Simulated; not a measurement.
# IrLiGa2, HSE06: a self-consistent calculation at fixed positions

Program: an electronic-structure code (development build), plane waves with its own PAW datasets. The cell is strained, with displaced atoms. It was generated, and needn't be a real material.

## Input

Lengths are in Å, energies in eV and positions fractional. Keys for the starting density, mixing and convergence are left out.

```yaml
crystal:
  lattice:
    - [-0.010799, 3.03113, 3.12452]
    - [3.088171, 0.018342, 3.095378]
    - [3.120162, 3.033979, -0.013649]
  atoms:
    - { symbol: Ir, position: [0.985983, 0.986151, 0.007377] }
    - { symbol: Li, position: [0.492051, 0.501101, 0.507205] }
    - { symbol: Ga, position: [0.221273, 0.272253, 0.251395] }
    - { symbol: Ga, position: [0.748037, 0.750447, 0.74126] }
kpoints:
  mp_grid: { grid: [3, 3, 3], shift: [0, 0, 0] }
magnetization:
  spin_polarized: false
scf:
  occupations: { method: fermi_dirac }
hamiltonian:
  pseudopotentials: { kind: paw }
  xc: hse06
basis:
  ecutwfc: 420
```

## Result

The hybrid ran on the mesh above. Its free energy and density were then corrected to a 5×5×5 mesh, by adding the change that a PBE run showed between the two meshes.

- Free energy: -19710.7724 eV per cell, -4927.6931 eV per atom (its zero depends on the PAW datasets)
- Valence electrons: 46
- k-points at the start of the run: 14
- Spin: not polarised

Electrons near each atom are the smooth valence density's integral over a sphere (radii in Å: Ir 1.40, Li 1.40, Ga 1.40). The spheres may overlap, only waves up to 11 Å⁻¹ are summed, and the values aren't ionic charges.

| Atom | Electrons |
|---|---|
| Ir 1 | 16.07 |
| Li 2 | 2.96 |
| Ga 3 | 12.10 |
| Ga 4 | 12.09 |

Long-wave Fourier components of the smooth valence density, as its integral over the cell times exp(-iG·r), in electrons:

| h k l | d, Å | Re | Im |
|---|---|---|---|
| 0 0 1 | 3.577 | 8.95 | -0.47 |
| 1 0 0 | 3.573 | 11.2 | 1.08 |
| 1 1 1 | 3.557 | 9.78 | 1.53 |
| 0 1 0 | 3.529 | 8.09 | 1.14 |
| 1 1 0 | 3.116 | -6.36 | 1.44 |
| 0 1 1 | 3.109 | -6.10 | 1.22 |
| 1 0 1 | 3.023 | -6.11 | -1.75 |
| 1 0 -1 | 2.216 | 23.0 | 2.13 |
| 1 2 1 | 2.186 | 22.7 | 1.04 |
| 2 1 1 | 2.176 | 22.5 | 3.60 |
| 1 1 2 | 2.175 | 22.7 | 1.51 |
| 0 1 -1 | 2.164 | 22.6 | -0.47 |
| 1 -1 0 | 2.160 | 22.3 | 2.52 |
| 2 1 0 | 1.882 | 2.06 | 1.03 |

This state isn't known to be the ground state.
